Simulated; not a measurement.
# W4P4As, r2SCAN: a self-consistent calculation at fixed positions

Program: an electronic-structure code (development build), plane waves with its own PAW datasets. The cell is a crystal's, with a point defect. It was generated, and needn't be a real material.

## Input

Lengths are in Å, energies in eV and positions fractional. Keys for the starting density, mixing and convergence are left out.

```yaml
crystal:
  lattice:
    - [6.486889, 0.10104, 0.023777]
    - [0.092884, 5.810037, -0.040053]
    - [0.01238, -0.022685, 3.377128]
  atoms:
    - { symbol: W, position: [0.163065, 0.026332, 0.286581] }
    - { symbol: W, position: [0.8121, 0.040069, 0.802454] }
    - { symbol: W, position: [0.689698, 0.476626, 0.728164] }
    - { symbol: W, position: [0.326198, 0.482472, 0.269473] }
    - { symbol: P, position: [0.608775, 0.179134, 0.221348] }
    - { symbol: P, position: [0.373509, 0.796297, 0.736753] }
    - { symbol: P, position: [0.121029, 0.307847, 0.752119] }
    - { symbol: P, position: [0.888584, 0.706791, 0.268619] }
    - { symbol: As, position: [0.418711, 0.133596, 0.736152] }
kpoints:
  mp_grid: { grid: [3, 3, 5], shift: [0.5, 0.5, 0.5] }
magnetization:
  spin_polarized: false
scf:
  occupations: { method: fermi_dirac }
  lower_state_search: "off"
hamiltonian:
  pseudopotentials: { kind: paw }
  xc: r2scan
basis:
  ecutwfc: 500
```

## Result

- Free energy: -49480.6777 eV per cell, -5497.8531 eV per atom (its zero depends on the PAW datasets)
- Energy extrapolated to zero smearing: -49480.5912 eV per cell
- Valence electrons: 91
- k-points at the start of the run: 23
- Spin: not polarised

Electrons near each atom are the smooth valence density's integral over a sphere (radii in Å: W 1.40, P 1.39, As 1.40). The spheres may overlap, only waves up to 11 Å⁻¹ are summed, and the values aren't ionic charges.

| Atom | Electrons |
|---|---|
| W 1 | 13.11 |
| W 2 | 13.07 |
| W 3 | 12.67 |
| W 4 | 12.86 |
| P 5 | 6.46 |
| P 6 | 5.50 |
| P 7 | 5.70 |
| P 8 | 4.80 |
| As 9 | 16.09 |

Long-wave Fourier components of the smooth valence density, as its integral over the cell times exp(-iG·r), in electrons:

| h k l | d, Å | Re | Im |
|---|---|---|---|
| 1 0 0 | 6.484 | -10.9 | -5.73 |
| 0 1 0 | 5.808 | 8.86 | -17.3 |
| 1 1 0 | 4.396 | 4.06 | 3.98 |
| 1 -1 0 | 4.260 | 10.1 | -10.6 |
| 0 0 1 | 3.377 | -2.34 | 10.4 |
| 2 0 0 | 3.242 | -13.5 | 8.53 |
| 1 0 1 | 3.005 | -14.9 | -4.82 |
| 1 0 -1 | 2.986 | 17.4 | 13.2 |
| 0 1 -1 | 2.937 | -6.06 | -5.98 |
| 0 2 0 | 2.904 | 20.4 | -12.1 |
| 0 1 1 | 2.902 | 10.2 | 5.83 |
| 2 1 0 | 2.870 | 4.68 | 2.33 |
| 2 -1 0 | 2.793 | 3.69 | 4.01 |
| 1 1 -1 | 2.685 | -0.69 | 9.42 |

This state isn't known to be the ground state.
